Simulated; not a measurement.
# F8Be4Rh4, PBE: a self-consistent calculation at fixed positions

Program: an electronic-structure code (development build), plane waves with its own PAW datasets. The cell is a known structure type with other elements put in, then strained and with its atoms displaced. It was generated, and needn't be a real material.

## Input

Lengths are in Å, energies in eV and positions fractional. Keys for the starting density, mixing and convergence are left out.

```yaml
crystal:
  lattice:
    - [4.984375, 0.0567, 0.014362]
    - [0.065472, 5.732564, 0.000982]
    - [0.013488, 0.000799, 4.642651]
  atoms:
    - { symbol: F, position: [0.088538, 0.112984, 0.376984] }
    - { symbol: F, position: [0.909454, 0.877868, 0.886736] }
    - { symbol: F, position: [0.417537, 0.61452, 0.879584] }
    - { symbol: F, position: [0.582378, 0.363976, 0.410637] }
    - { symbol: Be, position: [0.073766, 0.613937, 0.002386] }
    - { symbol: Be, position: [0.916729, 0.391, 0.543137] }
    - { symbol: Be, position: [0.427177, 0.127636, 0.481076] }
    - { symbol: Be, position: [0.586053, 0.860302, 0.992273] }
    - { symbol: F, position: [0.058897, 0.600266, 0.407613] }
    - { symbol: F, position: [0.911795, 0.364215, 0.895998] }
    - { symbol: F, position: [0.414307, 0.132798, 0.876516] }
    - { symbol: F, position: [0.605272, 0.870424, 0.366718] }
    - { symbol: Rh, position: [0.079334, 0.137243, 0.994974] }
    - { symbol: Rh, position: [0.906732, 0.881639, 0.516124] }
    - { symbol: Rh, position: [0.400389, 0.618812, 0.513228] }
    - { symbol: Rh, position: [0.589726, 0.356631, 0.985156] }
kpoints:
  mp_grid: { grid: [4, 3, 4], shift: [0.5, 0.5, 0.5] }
magnetization:
  spin_polarized: false
scf:
  occupations: { method: fermi_dirac }
  lower_state_search: "off"
hamiltonian:
  pseudopotentials: { kind: paw }
  xc: pbe
basis:
  ecutwfc: 420
```

## Result

- Free energy: -32399.4713 eV per cell, -2024.9670 eV per atom (its zero depends on the PAW datasets)
- Energy extrapolated to zero smearing: -32399.3454 eV per cell
- Valence electrons: 132
- k-points at the start of the run: 24
- Spin: not polarised

Electrons near each atom are the smooth valence density's integral over a sphere (radii in Å: F 0.96, Be 1.31, Rh 1.40). The spheres may overlap, only waves up to 11 Å⁻¹ are summed, and the values aren't ionic charges.

| Atom | Electrons |
|---|---|
| F 1 | 7.11 |
| F 2 | 7.15 |
| F 3 | 7.18 |
| F 4 | 7.05 |
| Be 5 | 2.72 |
| Be 6 | 3.83 |
| Be 7 | 3.24 |
| Be 8 | 3.10 |
| F 9 | 7.10 |
| F 10 | 7.51 |
| F 11 | 7.25 |
| F 12 | 7.15 |
| Rh 13 | 19.16 |
| Rh 14 | 18.96 |
| Rh 15 | 18.40 |
| Rh 16 | 19.06 |

Long-wave Fourier components of the smooth valence density, as its integral over the cell times exp(-iG·r), in electrons:

| h k l | d, Å | Re | Im |
|---|---|---|---|
| 0 1 0 | 5.731 | -0.04 | -4.11 |
| 1 0 0 | 4.983 | 1.29 | 2.20 |
| 0 0 1 | 4.643 | -0.48 | 5.25 |
| 1 1 0 | 3.804 | 27.0 | 3.44 |
| 1 -1 0 | 3.719 | 27.5 | 2.12 |
| 0 1 1 | 3.608 | 1.58 | -35.0 |
| 0 1 -1 | 3.607 | 1.23 | -31.6 |
| 1 0 1 | 3.407 | 0.24 | -0.49 |
| 1 0 -1 | 3.387 | -0.44 | 2.03 |
| 1 1 1 | 2.949 | -2.02 | -12.2 |
| 1 1 -1 | 2.936 | 2.12 | -20.4 |
| 1 -1 1 | 2.908 | 0.03 | -11.6 |
| 1 -1 -1 | 2.897 | -1.86 | -14.1 |
| 0 2 0 | 2.866 | -1.30 | 0.12 |

This state isn't known to be the ground state.
